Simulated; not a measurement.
# PtC5H15, r2SCAN: a self-consistent calculation at fixed positions

Program: an electronic-structure code (development build), plane waves with its own PAW datasets. The system is an isolated atom, molecule or cluster in a periodic box.

## Input

Lengths are in Å, energies in eV and positions fractional. Keys for the starting density, mixing and convergence are left out.

```yaml
crystal:
  lattice:
    - [14.019312, 0.0, 0.0]
    - [0.0, 14.019312, 0.0]
    - [0.0, 0.0, 14.019312]
  atoms:
    - { symbol: Pt, position: [0.5, 0.5, 0.5] }
    - { symbol: C, position: [0.640418343, 0.5, 0.5] }
    - { symbol: H, position: [0.666075809, 0.5, 0.573394419] }
    - { symbol: H, position: [0.666075809, 0.436438569, 0.463302791] }
    - { symbol: H, position: [0.666075809, 0.563561431, 0.463302791] }
    - { symbol: C, position: [0.429790828, 0.621605853, 0.5] }
    - { symbol: H, position: [0.416962096, 0.643825869, 0.573394419] }
    - { symbol: H, position: [0.472007909, 0.675606585, 0.463302791] }
    - { symbol: H, position: [0.361916282, 0.612045154, 0.463302791] }
    - { symbol: C, position: [0.429790828, 0.378394147, 0.5] }
    - { symbol: H, position: [0.416962096, 0.356174131, 0.573394419] }
    - { symbol: H, position: [0.361916282, 0.387954846, 0.463302791] }
    - { symbol: H, position: [0.472007909, 0.324393415, 0.463302791] }
    - { symbol: C, position: [0.5, 0.5, 0.640418343] }
    - { symbol: H, position: [0.5, 0.573394419, 0.666075809] }
    - { symbol: H, position: [0.436438569, 0.463302791, 0.666075809] }
    - { symbol: H, position: [0.563561431, 0.463302791, 0.666075809] }
    - { symbol: C, position: [0.5, 0.5, 0.359581657] }
    - { symbol: H, position: [0.5, 0.573394419, 0.333924191] }
    - { symbol: H, position: [0.563561431, 0.463302791, 0.333924191] }
    - { symbol: H, position: [0.436438569, 0.463302791, 0.333924191] }
kpoints:
  mp_grid: { grid: [1, 1, 1], shift: [0.0, 0.0, 0.0] }
magnetization:
  spin_polarized: true
scf:
  occupations: { method: fermi_dirac, width: 0.0227 }
hamiltonian:
  pseudopotentials: { kind: paw }
  xc: r2scan
basis:
  ecutwfc: 500
```

## Result

- Free energy: -14031.9032 eV per cell, -668.1859 eV per atom (its zero depends on the PAW datasets)
- Energy extrapolated to zero smearing: -14031.9031 eV per cell
- Valence electrons: 53
- k-points at the start of the run: 1
- Spin: collinear
- Total spin moment of the cell: about 1.0 μB

Electrons near each atom are the smooth valence density's integral over a sphere (radii in Å: Pt 1.40, C 1.06, H 0.66). The spheres may overlap, only waves up to 11 Å⁻¹ are summed, and the values aren't ionic charges. The spin moments are the program's own, from other spheres that don't overlap.

| Atom | Electrons | Spin moment, μB |
|---|---|---|
| Pt 1 | 17.92 | 0.20 |
| C 2 | 4.50 | 0.03 |
| H 3 | 0.88 | 0.00 |
| H 4 | 0.87 | 0.00 |
| H 5 | 0.87 | 0.01 |
| C 6 | 4.48 | 0.01 |
| H 7 | 0.88 | 0.00 |
| H 8 | 0.88 | 0.01 |
| H 9 | 0.87 | 0.01 |
| C 10 | 4.53 | 0.07 |
| H 11 | 0.88 | 0.00 |
| H 12 | 0.87 | 0.00 |
| H 13 | 0.86 | 0.00 |
| C 14 | 4.59 | 0.00 |
| H 15 | 0.88 | 0.00 |
| H 16 | 0.88 | 0.00 |
| H 17 | 0.88 | 0.00 |
| C 18 | 4.59 | 0.00 |
| H 19 | 0.88 | 0.00 |
| H 20 | 0.88 | 0.00 |
| H 21 | 0.88 | 0.00 |

Long-wave Fourier components of the smooth valence density, as its integral over the cell times exp(-iG·r), in electrons:

| h k l | d, Å | Re | Im |
|---|---|---|---|
| 0 0 1 | 14.019 | -45.4 | -0.01 |
| 0 1 0 | 14.019 | -46.9 | -0.05 |
| 1 0 0 | 14.019 | -46.9 | -0.60 |
| 0 1 1 | 9.913 | 39.8 | 0.01 |
| 0 1 -1 | 9.913 | 39.8 | 0.06 |
| 1 0 1 | 9.913 | 39.8 | 0.55 |
| 1 0 -1 | 9.913 | 39.8 | 0.60 |
| 1 1 0 | 9.913 | 41.5 | -1.11 |
| 1 -1 0 | 9.913 | 41.7 | -1.07 |
| 1 1 1 | 8.094 | -34.9 | 1.10 |
| 1 1 -1 | 8.094 | -35.0 | 0.99 |
| 1 -1 1 | 8.094 | -35.0 | 1.09 |
| 1 -1 -1 | 8.094 | -35.1 | 0.99 |
| 0 0 2 | 7.010 | 29.3 | 0.18 |

This state isn't known to be the ground state.
